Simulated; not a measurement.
# Cd2Au2S4Cs2, PBE: a self-consistent calculation at fixed positions

Program: an electronic-structure code (development build), plane waves with its own PAW datasets. The cell is disordered. It was generated, and needn't be a real material.

## Input

Lengths are in Å, energies in eV and positions fractional. Keys for the starting density, mixing and convergence are left out.

```yaml
crystal:
  lattice:
    - [7.64225, 1.117774, -0.510656]
    - [-0.012602, 5.867041, 0.413893]
    - [0.531541, -2.099714, 6.79224]
  atoms:
    - { symbol: Cd, position: [0.11913, 0.8692, 0.363732] }
    - { symbol: Cd, position: [0.761631, 0.120855, 0.329576] }
    - { symbol: Au, position: [0.491966, 0.874329, 0.464624] }
    - { symbol: Au, position: [0.205926, 0.585557, 0.650925] }
    - { symbol: S, position: [0.903934, 0.070625, 0.669819] }
    - { symbol: S, position: [0.896786, 0.490597, 0.229248] }
    - { symbol: S, position: [0.047657, 0.658245, 0.991795] }
    - { symbol: S, position: [0.952505, 0.084442, 0.010476] }
    - { symbol: Cs, position: [0.33069, 0.2752, 0.168503] }
    - { symbol: Cs, position: [0.640902, 0.585197, 0.840546] }
kpoints:
  mp_grid: { grid: [3, 3, 3], shift: [0.0, 0.0, 0.5] }
magnetization:
  spin_polarized: false
scf:
  occupations: { method: fermi_dirac }
  lower_state_search: "off"
hamiltonian:
  pseudopotentials: { kind: paw }
  xc: pbe
basis:
  ecutwfc: 420
```

## Result

- Free energy: -57757.4223 eV per cell, -5775.7422 eV per atom (its zero depends on the PAW datasets)
- Energy extrapolated to zero smearing: -57757.3681 eV per cell
- Valence electrons: 120
- k-points at the start of the run: 14
- Spin: not polarised

Electrons near each atom are the smooth valence density's integral over a sphere (radii in Å: Cd 1.40, Au 1.40, S 1.32, Cs 1.40). The spheres may overlap, only waves up to 11 Å⁻¹ are summed, and the values aren't ionic charges.

| Atom | Electrons |
|---|---|
| Cd 1 | 18.62 |
| Cd 2 | 18.65 |
| Au 3 | 17.67 |
| Au 4 | 17.68 |
| S 5 | 5.13 |
| S 6 | 5.12 |
| S 7 | 5.15 |
| S 8 | 5.12 |
| Cs 9 | 6.70 |
| Cs 10 | 6.69 |

Long-wave Fourier components of the smooth valence density, as its integral over the cell times exp(-iG·r), in electrons:

| h k l | d, Å | Re | Im |
|---|---|---|---|
| 1 0 0 | 7.667 | 12.8 | -6.42 |
| 0 0 1 | 6.943 | -32.2 | -20.5 |
| 0 1 0 | 5.677 | 16.7 | 17.2 |
| 1 0 -1 | 5.148 | -2.64 | 12.7 |
| 1 0 1 | 5.145 | 18.9 | 3.81 |
| 0 1 -1 | 4.977 | -9.48 | 11.8 |
| 1 1 0 | 4.885 | 23.3 | 14.9 |
| 1 1 -1 | 4.419 | -9.81 | 4.36 |
| 1 -1 0 | 4.296 | -24.3 | 14.9 |
| 0 1 1 | 3.978 | -28.2 | -42.0 |
| 1 -1 1 | 3.967 | 12.3 | -6.92 |
| 2 0 0 | 3.834 | -7.32 | -12.7 |
| 1 1 1 | 3.674 | -9.68 | -9.93 |
| 0 0 2 | 3.472 | -4.52 | 16.4 |

This state isn't known to be the ground state.
